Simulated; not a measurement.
# Ba4Co4O12, PBE: a self-consistent calculation at fixed positions

Program: an electronic-structure code (development build), plane waves with its own PAW datasets. The cell is a slab in vacuum. It was generated, and needn't be a real material.

## Input

Lengths are in Å, energies in eV and positions fractional. Keys for the starting density, mixing and convergence are left out.

```yaml
crystal:
  lattice:
    - [4.019477, 0.0, 0.0]
    - [0.051614, -5.675821, 0.0]
    - [0.0, 0.0, 19.499335]
  atoms:
    - { symbol: Ba, position: [0.505025, 0.859881, 0.10899] }
    - { symbol: Ba, position: [0.434285, 0.388768, 0.256135] }
    - { symbol: Ba, position: [0.412117, 0.921265, 0.39765] }
    - { symbol: Ba, position: [0.376782, 0.413596, 0.542711] }
    - { symbol: Co, position: [0.981082, 0.399614, 0.110251] }
    - { symbol: Co, position: [0.954374, 0.857633, 0.244216] }
    - { symbol: Co, position: [0.948064, 0.425215, 0.392787] }
    - { symbol: Co, position: [0.901536, 0.889813, 0.548171] }
    - { symbol: O, position: [0.970993, 0.121062, 0.032084] }
    - { symbol: O, position: [0.96689, 0.596153, 0.183131] }
    - { symbol: O, position: [0.983425, 0.139095, 0.327943] }
    - { symbol: O, position: [0.896614, 0.625676, 0.464918] }
    - { symbol: O, position: [0.51246, 0.357844, 0.108573] }
    - { symbol: O, position: [0.445137, 0.843379, 0.25104] }
    - { symbol: O, position: [0.376426, 0.375234, 0.399756] }
    - { symbol: O, position: [0.422151, 0.893218, 0.548661] }
    - { symbol: O, position: [0.024021, 0.613134, 0.032527] }
    - { symbol: O, position: [0.963275, 0.120476, 0.182121] }
    - { symbol: O, position: [0.943421, 0.650099, 0.31776] }
    - { symbol: O, position: [0.914792, 0.132304, 0.468115] }
kpoints:
  mp_grid: { grid: [5, 3, 1], shift: [0.0, 0.5, 0.0] }
magnetization:
  spin_polarized: false
scf:
  occupations: { method: fermi_dirac }
  lower_state_search: "off"
hamiltonian:
  pseudopotentials: { kind: paw }
  xc: pbe
basis:
  ecutwfc: 420
```

## Result

- Free energy: -51106.3266 eV per cell, -2555.3163 eV per atom (its zero depends on the PAW datasets)
- Energy extrapolated to zero smearing: -51105.7827 eV per cell
- Valence electrons: 180
- k-points at the start of the run: 8
- Spin: not polarised

Electrons near each atom are the smooth valence density's integral over a sphere (radii in Å: Ba 1.40, Co 1.39, O 0.95). The spheres may overlap, only waves up to 11 Å⁻¹ are summed, and the values aren't ionic charges.

| Atom | Electrons |
|---|---|
| Ba 1 | 7.40 |
| Ba 2 | 7.45 |
| Ba 3 | 7.44 |
| Ba 4 | 7.37 |
| Co 5 | 17.13 |
| Co 6 | 17.27 |
| Co 7 | 17.48 |
| Co 8 | 16.46 |
| O 9 | 5.28 |
| O 10 | 5.67 |
| O 11 | 5.54 |
| O 12 | 5.59 |
| O 13 | 5.50 |
| O 14 | 5.58 |
| O 15 | 5.63 |
| O 16 | 5.54 |
| O 17 | 5.34 |
| O 18 | 5.55 |
| O 19 | 5.61 |
| O 20 | 5.52 |

Long-wave Fourier components of the smooth valence density, as its integral over the cell times exp(-iG·r), in electrons:

| h k l | d, Å | Re | Im |
|---|---|---|---|
| 0 0 1 | 19.499 | -31.8 | -90.1 |
| 0 0 2 | 9.750 | 15.5 | -17.1 |
| 0 0 3 | 6.500 | -21.3 | -8.44 |
| 0 1 0 | 5.676 | -5.60 | 5.44 |
| 0 1 1 | 5.450 | -10.8 | 1.76 |
| 0 1 -1 | 5.450 | -8.68 | -19.9 |
| 0 1 2 | 4.905 | 2.33 | -14.7 |
| 0 1 -2 | 4.905 | -9.23 | -1.46 |
| 0 0 4 | 4.875 | -0.38 | -19.8 |
| 0 1 3 | 4.275 | -40.2 | 30.2 |
| 0 1 -3 | 4.275 | 28.0 | -41.1 |
| 1 0 0 | 4.019 | 53.7 | 12.9 |
| 1 0 1 | 3.937 | 2.89 | -33.9 |
| 1 0 -1 | 3.937 | -7.39 | 26.1 |

This state isn't known to be the ground state.
